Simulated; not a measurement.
# CsZr, PBE: a self-consistent calculation at fixed positions

Program: an electronic-structure code (development build), plane waves with its own PAW datasets. The system is an isolated atom, molecule or cluster in a periodic box.

## Input

Lengths are in Å, energies in eV and positions fractional. Keys for the starting density, mixing and convergence are left out.

```yaml
crystal:
  lattice:
    - [11.69422, 0.0, 0.0]
    - [0.0, 10.622527, 0.0]
    - [0.0, 0.0, 9.21917]
  atoms:
    - { symbol: Cs, position: [0.251532, 0.694363, 0.411431] }
    - { symbol: Zr, position: [0.040844, 0.930241, 0.822294] }
kpoints:
  mp_grid: { grid: [1, 1, 1], shift: [0.0, 0.0, 0.0] }
magnetization:
  spin_polarized: false
scf:
  occupations: { method: fermi_dirac }
  lower_state_search: "off"
hamiltonian:
  pseudopotentials: { kind: paw }
  xc: pbe
basis:
  ecutwfc: 420
```

## Result

- Free energy: -9847.8054 eV per cell, -4923.9027 eV per atom (its zero depends on the PAW datasets)
- Energy extrapolated to zero smearing: -9847.4879 eV per cell
- Valence electrons: 21
- k-points at the start of the run: 1
- Spin: not polarised

Electrons near each atom are the smooth valence density's integral over a sphere (radii in Å: Cs 1.40, Zr 1.40). The spheres may overlap, only waves up to 11 Å⁻¹ are summed, and the values aren't ionic charges.

| Atom | Electrons |
|---|---|
| Cs 1 | 6.65 |
| Zr 2 | 9.79 |

Long-wave Fourier components of the smooth valence density, as its integral over the cell times exp(-iG·r), in electrons:

| h k l | d, Å | Re | Im |
|---|---|---|---|
| 1 0 0 | 11.694 | 11.1 | -10.9 |
| 0 1 0 | 10.623 | 7.61 | 12.2 |
| 0 0 1 | 9.219 | -1.56 | 6.02 |
| 1 1 0 | 7.863 | 17.3 | 4.33 |
| 1 -1 0 | 7.863 | 1.36 | -4.39 |
| 1 0 1 | 7.240 | 3.15 | 13.8 |
| 1 0 -1 | 7.240 | 5.64 | -4.31 |
| 0 1 1 | 6.963 | 5.42 | 5.98 |
| 0 1 -1 | 6.963 | 6.57 | -13.1 |
| 1 1 1 | 5.982 | -1.46 | 4.31 |
| 1 1 -1 | 5.982 | -0.56 | -6.41 |
| 1 -1 1 | 5.982 | 15.1 | 5.15 |
| 1 -1 -1 | 5.982 | 1.47 | -14.3 |
| 2 0 0 | 5.847 | 1.93 | -4.67 |

This state isn't known to be the ground state.
